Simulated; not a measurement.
# MgCl2O2H4N, PBE: a self-consistent calculation at fixed positions

Program: an electronic-structure code (development build), plane waves with its own PAW datasets. The cell is a crystal's, with a point defect. It was generated, and needn't be a real material.

## Input

Lengths are in Å, energies in eV and positions fractional. Keys for the starting density, mixing and convergence are left out.

```yaml
crystal:
  lattice:
    - [3.759849, 4.372814, -0.013762]
    - [3.658617, -4.285109, -0.120223]
    - [0.609062, -0.038393, -3.562767]
  atoms:
    - { symbol: Mg, position: [0.00562, 0.975801, 0.002016] }
    - { symbol: Cl, position: [0.239156, 0.249977, 0.422458] }
    - { symbol: Cl, position: [0.755775, 0.745174, 0.55187] }
    - { symbol: O, position: [0.239068, 0.757883, 0.01216] }
    - { symbol: O, position: [0.79886, 0.246194, 0.028296] }
    - { symbol: H, position: [0.410801, 0.807424, 0.9683] }
    - { symbol: H, position: [0.208408, 0.596823, 0.040359] }
    - { symbol: H, position: [0.602095, 0.20174, 0.033741] }
    - { symbol: H, position: [0.780899, 0.41216, 0.971354] }
    - { symbol: "N", position: [0.177487, 0.604622, 0.542682] }
kpoints:
  mp_grid: { grid: [3, 3, 5], shift: [0.0, 0.5, 0.5] }
magnetization:
  spin_polarized: false
scf:
  occupations: { method: cold, width: 0.0123 }
  lower_state_search: "off"
hamiltonian:
  pseudopotentials: { kind: paw }
  xc: pbe
basis:
  ecutwfc: 420
```

## Result

- Free energy: -5662.5567 eV per cell, -566.2557 eV per atom (its zero depends on the PAW datasets)
- Energy extrapolated to zero smearing: -5662.5567 eV per cell
- Valence electrons: 45
- k-points at the start of the run: 23
- Spin: not polarised

Electrons near each atom are the smooth valence density's integral over a sphere (radii in Å: Mg 1.40, Cl 1.28, O 0.95, H 0.66, N 1.02). The spheres may overlap, only waves up to 11 Å⁻¹ are summed, and the values aren't ionic charges.

| Atom | Electrons |
|---|---|
| Mg 1 | 9.26 |
| Cl 2 | 6.23 |
| Cl 3 | 6.26 |
| O 4 | 6.08 |
| O 5 | 5.91 |
| H 6 | 1.00 |
| H 7 | 1.30 |
| H 8 | 0.74 |
| H 9 | 1.09 |
| N 10 | 4.41 |

Long-wave Fourier components of the smooth valence density, as its integral over the cell times exp(-iG·r), in electrons:

| h k l | d, Å | Re | Im |
|---|---|---|---|
| 1 0 0 | 5.652 | 12.4 | -4.35 |
| 0 1 0 | 5.500 | 4.40 | 4.01 |
| 1 -1 0 | 4.327 | 2.04 | 1.40 |
| 1 1 0 | 3.644 | 10.0 | 2.97 |
| 0 0 1 | 3.550 | 7.67 | -0.98 |
| 0 1 1 | 3.223 | 5.59 | -2.21 |
| 1 0 1 | 3.196 | 4.71 | 2.24 |
| 1 0 -1 | 2.847 | 7.80 | 2.03 |
| 2 0 0 | 2.826 | -9.73 | -1.20 |
| 1 1 1 | 2.820 | 20.2 | -3.63 |
| 0 1 -1 | 2.790 | 12.5 | -0.17 |
| 1 -1 -1 | 2.780 | -5.75 | -1.54 |
| 0 2 0 | 2.750 | -7.78 | -0.93 |
| 1 -1 1 | 2.711 | -5.53 | -1.95 |

This state isn't known to be the ground state.
